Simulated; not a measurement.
# Mn2Sn2O6, r2SCAN: a self-consistent calculation at fixed positions

Program: an electronic-structure code (development build), plane waves with its own PAW datasets. The cell is strained, with displaced atoms. It was generated, and needn't be a real material.

## Input

Lengths are in Å, energies in eV and positions fractional. Keys for the starting density, mixing and convergence are left out.

```yaml
crystal:
  lattice:
    - [2.580837, -1.798273, -4.588178]
    - [0.074935, 3.05242, -4.493711]
    - [3.293243, 1.863369, 4.535481]
  atoms:
    - { symbol: Mn, position: [0.363807, 0.36704, 0.119533], spin: 4.5 }
    - { symbol: Mn, position: [0.660417, 0.606412, 0.937016], spin: -4.5 }
    - { symbol: Sn, position: [0.142054, 0.141415, 0.443295] }
    - { symbol: Sn, position: [0.829196, 0.87725, 0.543587] }
    - { symbol: O, position: [0.587667, 0.920949, 0.745365] }
    - { symbol: O, position: [0.18961, 0.565616, 0.731545] }
    - { symbol: O, position: [0.921033, 0.256088, 0.736684] }
    - { symbol: O, position: [0.443577, 0.006089, 0.259081] }
    - { symbol: O, position: [0.78497, 0.467087, 0.248007] }
    - { symbol: O, position: [0.996298, 0.810699, 0.230412] }
kpoints:
  mp_grid: { grid: [4, 4, 4], shift: [0.0, 0.0, 0.0] }
magnetization:
  spin_polarized: true
scf:
  occupations: { method: fermi_dirac }
hamiltonian:
  pseudopotentials: { kind: paw }
  xc: r2scan
basis:
  ecutwfc: 500
```

## Result

- Free energy: -23297.9506 eV per cell, -2329.7951 eV per atom (its zero depends on the PAW datasets)
- Energy extrapolated to zero smearing: -23297.9444 eV per cell
- Valence electrons: 94
- k-points at the start of the run: 36
- Spin: collinear
- Total spin moment of the cell: about 0.0 μB

Electrons near each atom are the smooth valence density's integral over a sphere (radii in Å: Mn 1.40, Sn 1.40, O 0.95). The spheres may overlap, only waves up to 11 Å⁻¹ are summed, and the values aren't ionic charges. The spin moments are the program's own, from other spheres that don't overlap.

| Atom | Electrons | Spin moment, μB |
|---|---|---|
| Mn 1 | 13.62 | 4.30 |
| Mn 2 | 14.26 | -3.96 |
| Sn 3 | 12.41 | -0.01 |
| Sn 4 | 12.65 | 0.00 |
| O 5 | 5.65 | -0.01 |
| O 6 | 5.66 | -0.03 |
| O 7 | 5.72 | -0.02 |
| O 8 | 5.76 | 0.01 |
| O 9 | 5.75 | -0.01 |
| O 10 | 5.72 | -0.01 |

Long-wave Fourier components of the smooth valence density, as the integral over the cell of the density times exp(-iG·r), in electrons:

| h k l | d, Å | Re | Im |
|---|---|---|---|
| 0 0 1 | 4.992 | -0.55 | -4.50 |
| 1 0 0 | 4.538 | 0.56 | 6.13 |
| 1 1 -1 | 4.537 | -0.89 | -3.03 |
| 0 1 0 | 4.502 | -2.17 | 0.80 |
| 1 0 -1 | 4.076 | -9.44 | -0.50 |
| 1 1 0 | 4.035 | -13.3 | -1.34 |
| 0 1 -1 | 3.923 | -17.2 | 2.44 |
| 0 1 1 | 2.962 | -30.0 | 0.67 |
| 1 1 -2 | 2.936 | -26.5 | -4.13 |
| 1 0 1 | 2.921 | -27.7 | 4.08 |
| 2 1 -1 | 2.781 | 24.5 | 1.72 |
| 1 -1 0 | 2.728 | 22.1 | 0.01 |
| 1 2 -1 | 2.715 | 20.4 | 6.71 |
| 1 0 -2 | 2.564 | 5.75 | 1.67 |

This state isn't known to be the ground state.
